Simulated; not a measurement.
# SnH6Rb2O6, PBE: a self-consistent calculation at fixed positions

Program: an electronic-structure code (development build), plane waves with its own PAW datasets. The cell is a known structure type with other elements put in, then strained and with its atoms displaced. It was generated, and needn't be a real material.

## Input

Lengths are in Å, energies in eV and positions fractional. Keys for the starting density, mixing and convergence are left out.

```yaml
crystal:
  lattice:
    - [3.20454, 1.904486, 4.185443]
    - [-3.375529, 1.905585, 4.315891]
    - [-0.084542, -3.794207, 4.243649]
  atoms:
    - { symbol: Sn, position: [0.987501, 0.017126, 0.985945] }
    - { symbol: H, position: [0.236267, 0.375374, 0.803391] }
    - { symbol: H, position: [0.804444, 0.218184, 0.367173] }
    - { symbol: H, position: [0.356683, 0.793797, 0.233262] }
    - { symbol: H, position: [0.757316, 0.63152, 0.200043] }
    - { symbol: H, position: [0.209663, 0.752774, 0.648373] }
    - { symbol: H, position: [0.621268, 0.203082, 0.750256] }
    - { symbol: Rb, position: [0.273046, 0.280906, 0.311558] }
    - { symbol: Rb, position: [0.71674, 0.706715, 0.721858] }
    - { symbol: O, position: [0.303932, 0.164519, 0.800061] }
    - { symbol: O, position: [0.810328, 0.301977, 0.172686] }
    - { symbol: O, position: [0.168533, 0.798166, 0.306148] }
    - { symbol: O, position: [0.726974, 0.814347, 0.201946] }
    - { symbol: O, position: [0.201698, 0.695774, 0.821966] }
    - { symbol: O, position: [0.818851, 0.192417, 0.709717] }
kpoints:
  mp_grid: { grid: [4, 4, 4], shift: [0.0, 0.5, 0.5] }
magnetization:
  spin_polarized: false
scf:
  occupations: { method: fermi_dirac }
  lower_state_search: "off"
hamiltonian:
  pseudopotentials: { kind: paw }
  xc: pbe
basis:
  ecutwfc: 420
```

## Result

- Free energy: -16062.2023 eV per cell, -1070.8135 eV per atom (its zero depends on the PAW datasets)
- Energy extrapolated to zero smearing: -16062.2023 eV per cell
- Valence electrons: 74
- k-points at the start of the run: 32
- Spin: not polarised

Electrons near each atom are the smooth valence density's integral over a sphere (radii in Å: Sn 1.40, H 0.66, Rb 1.40, O 0.95). The spheres may overlap, only waves up to 11 Å⁻¹ are summed, and the values aren't ionic charges.

| Atom | Electrons |
|---|---|
| Sn 1 | 12.87 |
| H 2 | 0.70 |
| H 3 | 0.90 |
| H 4 | 1.00 |
| H 5 | 0.93 |
| H 6 | 1.21 |
| H 7 | 0.89 |
| Rb 8 | 7.52 |
| Rb 9 | 7.52 |
| O 10 | 5.74 |
| O 11 | 5.81 |
| O 12 | 5.81 |
| O 13 | 5.85 |
| O 14 | 5.89 |
| O 15 | 5.88 |

Long-wave Fourier components of the smooth valence density, as its integral over the cell times exp(-iG·r), in electrons:

| h k l | d, Å | Re | Im |
|---|---|---|---|
| 0 1 0 | 5.271 | 12.6 | -0.74 |
| 0 0 1 | 5.197 | 12.1 | 1.56 |
| 1 0 0 | 5.136 | 14.4 | 0.96 |
| 0 1 1 | 4.317 | 9.13 | 0.67 |
| 1 1 0 | 4.252 | 8.72 | -0.13 |
| 1 1 1 | 4.246 | 9.56 | 0.28 |
| 1 0 1 | 4.173 | 9.42 | 1.21 |
| 0 1 -1 | 3.290 | 6.81 | -1.46 |
| 1 0 -1 | 3.289 | 7.31 | 3.02 |
| 1 -1 0 | 3.288 | 7.49 | 0.82 |
| 1 2 1 | 2.823 | 4.04 | -0.21 |
| 1 -1 -1 | 2.799 | 6.16 | 1.78 |
| 1 1 -1 | 2.782 | 7.07 | -1.81 |
| 1 1 2 | 2.777 | 3.07 | 0.30 |

This state isn't known to be the ground state.
